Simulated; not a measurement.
# Mn2Cl4, r2SCAN: a self-consistent calculation at fixed positions

Program: an electronic-structure code (development build), plane waves with its own PAW datasets. The cell is a known structure type with other elements put in, at an estimated volume. It was generated, and needn't be a real material.

## Input

Lengths are in Å, energies in eV and positions fractional. Keys for the starting density, mixing and convergence are left out.

```yaml
crystal:
  lattice:
    - [5.99522309, 0.0, 0.0]
    - [0.0, 5.99522309, 0.0]
    - [0.0, 0.0, 3.94096995]
  atoms:
    - { symbol: Mn, position: [0.0, 0.0, 0.0], spin: 5.0 }
    - { symbol: Mn, position: [0.5, 0.5, 0.5], spin: -5.0 }
    - { symbol: Cl, position: [0.304, 0.304, 0.0] }
    - { symbol: Cl, position: [0.696, 0.696, 0.0] }
    - { symbol: Cl, position: [0.804, 0.196, 0.5] }
    - { symbol: Cl, position: [0.196, 0.804, 0.5] }
kpoints:
  mp_grid: { grid: [3, 3, 5], shift: [0.5, 0.5, 0.0] }
magnetization:
  spin_polarized: true
scf:
  occupations: { method: fermi_dirac, width: 0.0101 }
hamiltonian:
  pseudopotentials: { kind: paw }
  xc: r2scan
basis:
  ecutwfc: 500
```

## Result

- Free energy: -12151.6190 eV per cell, -2025.2698 eV per atom (its zero depends on the PAW datasets)
- Energy extrapolated to zero smearing: -12151.6190 eV per cell
- Valence electrons: 58
- k-points at the start of the run: 12
- Spin: collinear
- Total spin moment of the cell: about 0.0 μB

Electrons near each atom are the smooth valence density's integral over a sphere (radii in Å: Mn 1.40, Cl 1.28). The spheres may overlap, only waves up to 11 Å⁻¹ are summed, and the values aren't ionic charges. The spin moments are the program's own, from other spheres that don't overlap.

| Atom | Electrons | Spin moment, μB |
|---|---|---|
| Mn 1 | 13.73 | 4.48 |
| Mn 2 | 13.73 | -4.48 |
| Cl 3 | 6.26 | -0.03 |
| Cl 4 | 6.26 | -0.03 |
| Cl 5 | 6.26 | 0.03 |
| Cl 6 | 6.26 | 0.03 |

Long-wave Fourier components of the smooth valence density, as its integral over the cell times exp(-iG·r), in electrons:

| h k l | d, Å | Re | Im |
|---|---|---|---|
| 1 1 0 | 4.239 | 26.1 | 0.00 |
| 1 -1 0 | 4.239 | 26.1 | 0.00 |
| 0 1 1 | 3.293 | 16.2 | 0.00 |
| 0 1 -1 | 3.293 | 16.2 | 0.00 |
| 1 0 1 | 3.293 | 16.2 | 0.00 |
| 1 0 -1 | 3.293 | 16.2 | 0.00 |
| 0 2 0 | 2.998 | 9.72 | 0.00 |
| 2 0 0 | 2.998 | 9.72 | 0.00 |
| 1 1 1 | 2.886 | -11.8 | 0.00 |
| 1 1 -1 | 2.886 | -11.8 | 0.00 |
| 1 -1 1 | 2.886 | 11.8 | 0.00 |
| 1 -1 -1 | 2.886 | 11.8 | 0.00 |
| 1 2 0 | 2.681 | 6.97 | 0.00 |
| 1 -2 0 | 2.681 | -6.97 | 0.00 |

This state isn't known to be the ground state.
